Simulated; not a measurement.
# Sr6Ge4N4, a composed functional: a self-consistent calculation at fixed positions

Program: an electronic-structure code (development build), plane waves with its own PAW datasets. The cell is disordered. It was generated, and needn't be a real material.

## Input

Lengths are in Å, energies in eV and positions fractional. Keys for the starting density, mixing and convergence are left out.

```yaml
crystal:
  lattice:
    - [6.2342, -0.565616, 1.291192]
    - [-0.096614, 6.709797, -0.548047]
    - [0.852408, 0.276222, 7.744341]
  atoms:
    - { symbol: Sr, position: [0.910258, 0.445472, 0.465783] }
    - { symbol: Sr, position: [0.639977, 0.623289, 0.869545] }
    - { symbol: Sr, position: [0.53069, 0.112402, 0.911844] }
    - { symbol: Sr, position: [0.013132, 0.03413, 0.20765] }
    - { symbol: Sr, position: [0.042297, 0.034578, 0.631274] }
    - { symbol: Sr, position: [0.546433, 0.819611, 0.50941] }
    - { symbol: Ge, position: [0.133219, 0.440679, 0.761026] }
    - { symbol: Ge, position: [0.198687, 0.442839, 0.082798] }
    - { symbol: Ge, position: [0.83924, 0.619074, 0.15678] }
    - { symbol: Ge, position: [0.122566, 0.779103, 0.888198] }
    - { symbol: "N", position: [0.294193, 0.76721, 0.09108] }
    - { symbol: "N", position: [0.204212, 0.763739, 0.382421] }
    - { symbol: "N", position: [0.45422, 0.192078, 0.606624] }
    - { symbol: "N", position: [0.925897, 0.216349, 0.951431] }
kpoints:
  mp_grid: { grid: [3, 3, 3], shift: [0.5, 0.5, 0.5] }
magnetization:
  spin_polarized: false
scf:
  occupations: { method: gaussian, width: 0.1754 }
  lower_state_search: "off"
hamiltonian:
  pseudopotentials: { kind: paw }
  xc: { exchange: { rpbe: 0.53, pbe: 0.47 }, correlation: pbe }
basis:
  ecutwfc: 420
```

## Result

- Free energy: -40011.6853 eV per cell, -2857.9775 eV per atom (its zero depends on the PAW datasets)
- Energy extrapolated to zero smearing: -40011.6109 eV per cell
- Valence electrons: 136
- k-points at the start of the run: 14
- Spin: not polarised

Electrons near each atom are the smooth valence density's integral over a sphere (radii in Å: Sr 1.40, Ge 1.40, N 1.02). The spheres may overlap, only waves up to 11 Å⁻¹ are summed, and the values aren't ionic charges.

| Atom | Electrons |
|---|---|
| Sr 1 | 8.17 |
| Sr 2 | 8.19 |
| Sr 3 | 8.12 |
| Sr 4 | 8.19 |
| Sr 5 | 8.21 |
| Sr 6 | 8.13 |
| Ge 7 | 12.94 |
| Ge 8 | 12.97 |
| Ge 9 | 12.99 |
| Ge 10 | 13.15 |
| N 11 | 4.60 |
| N 12 | 4.45 |
| N 13 | 4.45 |
| N 14 | 4.57 |

Long-wave Fourier components of the smooth valence density, as its integral over the cell times exp(-iG·r), in electrons:

| h k l | d, Å | Re | Im |
|---|---|---|---|
| 0 0 1 | 7.426 | 23.2 | 10.1 |
| 0 1 0 | 6.685 | -15.2 | 14.0 |
| 1 0 0 | 6.052 | 29.6 | -16.2 |
| 1 0 1 | 5.587 | 17.2 | -14.8 |
| 0 1 -1 | 4.997 | -20.6 | 1.75 |
| 0 1 1 | 4.940 | -3.71 | 8.35 |
| 1 -1 0 | 4.753 | -11.0 | 1.87 |
| 1 -1 1 | 4.540 | -5.65 | -5.73 |
| 1 1 0 | 4.260 | -11.9 | 0.88 |
| 1 0 -1 | 4.123 | -0.20 | -2.94 |
| 1 1 1 | 4.072 | -6.11 | 13.5 |
| 0 0 2 | 3.713 | 6.31 | -4.42 |
| 1 0 2 | 3.700 | -15.2 | -3.81 |
| 1 -1 -1 | 3.621 | 3.95 | 3.18 |

This state isn't known to be the ground state.
